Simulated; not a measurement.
# Ag2AsKO4, r2SCAN: a self-consistent calculation at fixed positions

Program: an electronic-structure code (development build), plane waves with its own PAW datasets. The cell is strained, with displaced atoms. It was generated, and needn't be a real material.

## Input

Lengths are in Å, energies in eV and positions fractional. Keys for the starting density, mixing and convergence are left out.

```yaml
crystal:
  lattice:
    - [-2.880384, 2.942903, 3.477355]
    - [2.939188, -2.881997, 3.475604]
    - [2.823445, 2.825059, -3.426584]
  atoms:
    - { symbol: Ag, position: [0.25512, 0.732233, 0.483818] }
    - { symbol: Ag, position: [0.739234, 0.236677, 0.49024] }
    - { symbol: As, position: [0.997694, 0.995873, 0.011988] }
    - { symbol: K, position: [0.495599, 0.469561, 0.987506] }
    - { symbol: O, position: [0.030969, 0.694944, 0.004441] }
    - { symbol: O, position: [0.305936, 0.279713, 0.341761] }
    - { symbol: O, position: [0.678566, 0.049581, 0.016237] }
    - { symbol: O, position: [0.945608, 0.974716, 0.663988] }
kpoints:
  mp_grid: { grid: [4, 4, 5], shift: [0.0, 0.0, 0.0] }
magnetization:
  spin_polarized: false
scf:
  occupations: { method: fermi_dirac }
  lower_state_search: "off"
hamiltonian:
  pseudopotentials: { kind: paw }
  xc: r2scan
basis:
  ecutwfc: 500
```

## Result

- Free energy: -23887.4547 eV per cell, -2985.9318 eV per atom (its zero depends on the PAW datasets)
- Energy extrapolated to zero smearing: -23887.4538 eV per cell
- Valence electrons: 86
- k-points at the start of the run: 42
- Spin: not polarised

Electrons near each atom are the smooth valence density's integral over a sphere (radii in Å: Ag 1.40, As 1.40, K 1.40, O 0.95). The spheres may overlap, only waves up to 11 Å⁻¹ are summed, and the values aren't ionic charges.

| Atom | Electrons |
|---|---|
| Ag 1 | 17.98 |
| Ag 2 | 18.15 |
| As 3 | 16.92 |
| K 4 | 7.87 |
| O 5 | 5.84 |
| O 6 | 5.86 |
| O 7 | 5.72 |
| O 8 | 5.79 |

Long-wave Fourier components of the smooth valence density, as its integral over the cell times exp(-iG·r), in electrons:

| h k l | d, Å | Re | Im |
|---|---|---|---|
| 1 0 0 | 4.478 | 9.84 | 0.54 |
| 0 1 0 | 4.474 | 12.5 | -2.03 |
| 0 1 -1 | 4.400 | 11.2 | 1.36 |
| 1 0 -1 | 4.399 | 14.0 | 0.85 |
| 1 -1 0 | 4.117 | -8.25 | 0.64 |
| 0 0 1 | 4.035 | -7.38 | -3.35 |
| 1 1 -1 | 3.476 | -13.5 | 0.85 |
| 1 -1 1 | 2.883 | 28.1 | -1.39 |
| 1 -1 -1 | 2.881 | 29.7 | -5.56 |
| 1 1 0 | 2.666 | 35.3 | 16.3 |
| 2 0 -1 | 2.656 | 38.0 | -13.4 |
| 0 2 -1 | 2.655 | 36.5 | -7.78 |
| 1 1 -2 | 2.602 | 33.4 | 13.2 |
| 2 -1 0 | 2.441 | 4.46 | -7.55 |

This state isn't known to be the ground state.
